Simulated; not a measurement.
# Ir2B4Ga6, PBE: a self-consistent calculation at fixed positions

Program: an electronic-structure code (development build), plane waves with its own PAW datasets. The cell is a known structure type with other elements put in, then strained and with its atoms displaced. It was generated, and needn't be a real material.

## Input

Lengths are in Å, energies in eV and positions fractional. Keys for the starting density, mixing and convergence are left out.

```yaml
crystal:
  lattice:
    - [4.784697, 0.009016, 0.060888]
    - [-2.38454, 4.368477, -0.046549]
    - [0.093191, -0.028461, 7.675601]
  atoms:
    - { symbol: Ir, position: [0.99011, 0.034553, 0.993116] }
    - { symbol: Ir, position: [0.99745, 0.961218, 0.494758] }
    - { symbol: B, position: [0.674098, 0.381026, 0.570281] }
    - { symbol: B, position: [0.325334, 0.679351, 0.037961] }
    - { symbol: B, position: [0.683554, 0.346629, 0.949452] }
    - { symbol: B, position: [0.296563, 0.668373, 0.442855] }
    - { symbol: Ga, position: [0.326547, 0.116699, 0.260913] }
    - { symbol: Ga, position: [0.144127, 0.271308, 0.735079] }
    - { symbol: Ga, position: [0.853435, 0.182086, 0.232912] }
    - { symbol: Ga, position: [0.694694, 0.834059, 0.739619] }
    - { symbol: Ga, position: [0.871251, 0.669565, 0.260341] }
    - { symbol: Ga, position: [0.135391, 0.844343, 0.764662] }
kpoints:
  mp_grid: { grid: [4, 4, 3], shift: [0.0, 0.0, 0.5] }
magnetization:
  spin_polarized: false
scf:
  occupations: { method: fermi_dirac }
  lower_state_search: "off"
hamiltonian:
  pseudopotentials: { kind: paw }
  xc: pbe
basis:
  ecutwfc: 420
```

## Result

- Free energy: -47171.9057 eV per cell, -3930.9921 eV per atom (its zero depends on the PAW datasets)
- Energy extrapolated to zero smearing: -47171.8175 eV per cell
- Valence electrons: 124
- k-points at the start of the run: 26
- Spin: not polarised

Electrons near each atom are the smooth valence density's integral over a sphere (radii in Å: Ir 1.40, B 1.15, Ga 1.40). The spheres may overlap, only waves up to 11 Å⁻¹ are summed, and the values aren't ionic charges.

| Atom | Electrons |
|---|---|
| Ir 1 | 16.61 |
| Ir 2 | 16.71 |
| B 3 | 2.21 |
| B 4 | 2.16 |
| B 5 | 2.17 |
| B 6 | 2.22 |
| Ga 7 | 12.76 |
| Ga 8 | 13.09 |
| Ga 9 | 12.84 |
| Ga 10 | 13.08 |
| Ga 11 | 12.79 |
| Ga 12 | 13.18 |

Long-wave Fourier components of the smooth valence density, as its integral over the cell times exp(-iG·r), in electrons:

| h k l | d, Å | Re | Im |
|---|---|---|---|
| 0 0 1 | 7.674 | -0.93 | 0.55 |
| 0 1 0 | 4.373 | 38.2 | 0.82 |
| 1 0 0 | 4.204 | 41.1 | 1.30 |
| 1 -1 0 | 4.190 | 32.9 | -5.45 |
| 0 0 2 | 3.837 | -30.5 | 1.09 |
| 0 1 -1 | 3.812 | 13.1 | -8.03 |
| 0 1 1 | 3.787 | -11.2 | -3.25 |
| 1 -1 1 | 3.717 | -16.6 | 16.9 |
| 1 0 1 | 3.715 | 10.7 | 2.11 |
| 1 0 -1 | 3.659 | -9.60 | 0.15 |
| 1 -1 -1 | 3.639 | 11.2 | -4.10 |
| 0 1 -2 | 2.895 | 6.77 | -1.11 |
| 0 1 2 | 2.873 | -1.57 | 2.18 |
| 1 -1 2 | 2.866 | 13.4 | 5.49 |

This state isn't known to be the ground state.
